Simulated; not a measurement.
# Os2P4, r2SCAN: a self-consistent calculation at fixed positions

Program: an electronic-structure code (development build), plane waves with its own PAW datasets. The cell is strained, with displaced atoms. It was generated, and needn't be a real material.

## Input

Lengths are in Å, energies in eV and positions fractional. Keys for the starting density, mixing and convergence are left out.

```yaml
crystal:
  lattice:
    - [5.023103, -0.028081, -0.010154]
    - [-0.032441, 5.866818, -0.039375]
    - [-0.0058, -0.019468, 2.888895]
  atoms:
    - { symbol: Os, position: [0.994415, 0.005739, 0.029491] }
    - { symbol: Os, position: [0.506968, 0.502855, 0.510651] }
    - { symbol: P, position: [0.168922, 0.374937, 0.971484] }
    - { symbol: P, position: [0.837053, 0.646407, 0.024932] }
    - { symbol: P, position: [0.645662, 0.129857, 0.497165] }
    - { symbol: P, position: [0.334901, 0.856005, 0.494751] }
kpoints:
  mp_grid: { grid: [4, 3, 6], shift: [0.5, 0.0, 0.5] }
magnetization:
  spin_polarized: false
scf:
  occupations: { method: fermi_dirac }
  lower_state_search: "off"
hamiltonian:
  pseudopotentials: { kind: paw }
  xc: r2scan
basis:
  ecutwfc: 500
```

## Result

- Free energy: -25835.0289 eV per cell, -4305.8381 eV per atom (its zero depends on the PAW datasets)
- Energy extrapolated to zero smearing: -25835.0286 eV per cell
- Valence electrons: 52
- k-points at the start of the run: 36
- Spin: not polarised

Electrons near each atom are the smooth valence density's integral over a sphere (radii in Å: Os 1.40, P 1.39). The spheres may overlap, only waves up to 11 Å⁻¹ are summed, and the values aren't ionic charges.

| Atom | Electrons |
|---|---|
| Os 1 | 15.46 |
| Os 2 | 15.60 |
| P 3 | 5.11 |
| P 4 | 5.22 |
| P 5 | 5.14 |
| P 6 | 5.16 |

Long-wave Fourier components of the smooth valence density, as the integral over the cell of the density times exp(-iG·r), in electrons:

| h k l | d, Å | Re | Im |
|---|---|---|---|
| 0 1 0 | 5.866 | -0.04 | 0.30 |
| 1 0 0 | 5.023 | -0.36 | 0.74 |
| 1 -1 0 | 3.837 | 18.8 | 0.51 |
| 1 1 0 | 3.795 | 18.5 | -0.12 |
| 0 2 0 | 2.933 | 16.8 | -0.92 |
| 0 0 1 | 2.889 | -0.18 | -1.10 |
| 0 1 -1 | 2.606 | 12.0 | 1.69 |
| 0 1 1 | 2.578 | 12.4 | -2.38 |
| 1 -2 0 | 2.545 | -3.61 | 0.62 |
| 1 2 0 | 2.521 | 3.47 | 0.36 |
| 2 0 0 | 2.511 | 12.7 | -0.14 |
| 1 0 -1 | 2.509 | 16.8 | 1.86 |
| 1 0 1 | 2.500 | 17.3 | -1.86 |
| 2 -1 0 | 2.318 | 2.28 | 1.21 |

This state isn't known to be the ground state.
